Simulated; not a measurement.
# FeSrLi2S4, r2SCAN: a self-consistent calculation at fixed positions

Program: an electronic-structure code (development build), plane waves with its own PAW datasets. The cell is a known structure type with other elements put in, at an estimated volume. It was generated, and needn't be a real material.

## Input

Lengths are in Å, energies in eV and positions fractional. Keys for the starting density, mixing and convergence are left out.

```yaml
crystal:
  lattice:
    - [-3.2811856, 3.2811856, 3.90155062]
    - [3.2811856, -3.2811856, 3.90155062]
    - [3.2811856, 3.2811856, -3.90155062]
  atoms:
    - { symbol: Fe, position: [0.0, 0.0, 0.0] }
    - { symbol: Sr, position: [0.5, 0.5, 0.0] }
    - { symbol: Li, position: [0.25, 0.75, 0.5] }
    - { symbol: Li, position: [0.75, 0.25, 0.5] }
    - { symbol: S, position: [0.03526, 0.03526, 0.4132] }
    - { symbol: S, position: [0.96474, 0.37794, 0.0] }
    - { symbol: S, position: [0.62206, 0.62206, 0.5868] }
    - { symbol: S, position: [0.37794, 0.96474, 0.0] }
kpoints:
  mp_grid: { grid: [4, 4, 4], shift: [0.5, 0.5, 0.5] }
magnetization:
  spin_polarized: true
scf:
  occupations: { method: fermi_dirac }
hamiltonian:
  pseudopotentials: { kind: paw }
  xc: r2scan
basis:
  ecutwfc: 500
```

## Result

- Free energy: -12084.2458 eV per cell, -1510.5307 eV per atom (its zero depends on the PAW datasets)
- Energy extrapolated to zero smearing: -12084.1709 eV per cell
- Valence electrons: 56
- k-points at the start of the run: 32 (the crystal's symmetry wasn't imposed)
- Spin: collinear
- Total spin moment of the cell: about 4.1 μB

Electrons near each atom are the smooth valence density's integral over a sphere (radii in Å: Fe 1.40, Sr 1.40, Li 1.40, S 1.32). The spheres may overlap, only waves up to 11 Å⁻¹ are summed, and the values aren't ionic charges. The spin moments are the program's own, from other spheres that don't overlap.

| Atom | Electrons | Spin moment, μB |
|---|---|---|
| Fe 1 | 15.29 | 3.55 |
| Sr 2 | 7.98 | 0.01 |
| Li 3 | 2.86 | 0.01 |
| Li 4 | 2.86 | 0.01 |
| S 5 | 5.32 | 0.04 |
| S 6 | 5.32 | 0.04 |
| S 7 | 5.32 | 0.04 |
| S 8 | 5.32 | 0.04 |

Long-wave Fourier components of the smooth valence density, as its integral over the cell times exp(-iG·r), in electrons:

| h k l | d, Å | Re | Im |
|---|---|---|---|
| 0 1 0 | 5.022 | 8.99 | 0.00 |
| 0 1 -1 | 5.022 | 8.99 | 0.00 |
| 1 0 0 | 5.022 | 8.99 | 0.00 |
| 1 0 -1 | 5.022 | 8.99 | 0.00 |
| 0 0 1 | 4.640 | 17.0 | 0.00 |
| 1 -1 0 | 4.640 | 17.0 | 0.00 |
| 1 1 -1 | 3.902 | 6.09 | 0.00 |
| 1 -1 1 | 3.281 | 10.2 | 0.00 |
| 1 -1 -1 | 3.281 | 10.2 | 0.00 |
| 0 2 -1 | 2.986 | 19.1 | 8.21 |
| 1 1 0 | 2.986 | 19.1 | -8.21 |
| 1 1 -2 | 2.986 | 19.1 | -8.21 |
| 2 0 -1 | 2.986 | 19.1 | 8.21 |
| 0 1 1 | 2.747 | 5.51 | -3.99 |

This state isn't known to be the ground state.
